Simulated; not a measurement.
# NiAgO2, PBE: a self-consistent calculation at fixed positions

Program: an electronic-structure code (development build), plane waves with its own PAW datasets. The cell is strained, with displaced atoms. It was generated, and needn't be a real material.

## Input

Lengths are in Å, energies in eV and positions fractional. Keys for the starting density, mixing and convergence are left out.

```yaml
crystal:
  lattice:
    - [2.775301, 0.200718, 0.043712]
    - [-1.213823, 2.446618, -0.071255]
    - [-0.024811, -1.816824, 6.123675]
  atoms:
    - { symbol: Ni, position: [0.497833, 0.97453, 0.492181] }
    - { symbol: Ag, position: [0.961679, 0.995885, 0.012859] }
    - { symbol: O, position: [0.134962, 0.199644, 0.361096] }
    - { symbol: O, position: [0.86848, 0.781869, 0.650533] }
kpoints:
  mp_grid: { grid: [7, 7, 3], shift: [0.0, 0.5, 0.5] }
magnetization:
  spin_polarized: false
scf:
  occupations: { method: fermi_dirac }
  lower_state_search: "off"
hamiltonian:
  pseudopotentials: { kind: paw }
  xc: pbe
basis:
  ecutwfc: 420
```

## Result

- Free energy: -14561.6241 eV per cell, -3640.4060 eV per atom (its zero depends on the PAW datasets)
- Energy extrapolated to zero smearing: -14561.5880 eV per cell
- Valence electrons: 49
- k-points at the start of the run: 74
- Spin: not polarised

Electrons near each atom are the smooth valence density's integral over a sphere (radii in Å: Ni 1.38, Ag 1.40, O 0.95). The spheres may overlap, only waves up to 11 Å⁻¹ are summed, and the values aren't ionic charges.

| Atom | Electrons |
|---|---|
| Ni 1 | 19.52 |
| Ag 2 | 18.12 |
| O 3 | 5.80 |
| O 4 | 5.69 |

Long-wave Fourier components of the smooth valence density, as its integral over the cell times exp(-iG·r), in electrons:

| h k l | d, Å | Re | Im |
|---|---|---|---|
| 0 0 1 | 6.085 | -6.44 | -1.91 |
| 0 0 2 | 3.042 | 23.9 | -0.58 |
| 1 0 0 | 2.554 | 3.57 | 2.39 |
| 0 1 -1 | 2.517 | 3.27 | 0.25 |
| 1 0 -1 | 2.471 | 23.6 | 2.99 |
| 0 1 0 | 2.409 | 24.1 | 2.27 |
| 1 -1 0 | 2.256 | 4.30 | 3.32 |
| 1 0 1 | 2.253 | 14.1 | 2.60 |
| 0 1 -2 | 2.251 | 14.1 | 1.61 |
| 1 -1 1 | 2.244 | 19.7 | 0.29 |
| 1 0 -2 | 2.094 | -8.19 | 4.06 |
| 0 1 1 | 2.037 | -7.42 | -2.80 |
| 0 0 3 | 2.028 | 3.52 | -4.26 |
| 1 -1 -1 | 2.006 | 12.9 | 0.60 |

This state isn't known to be the ground state.
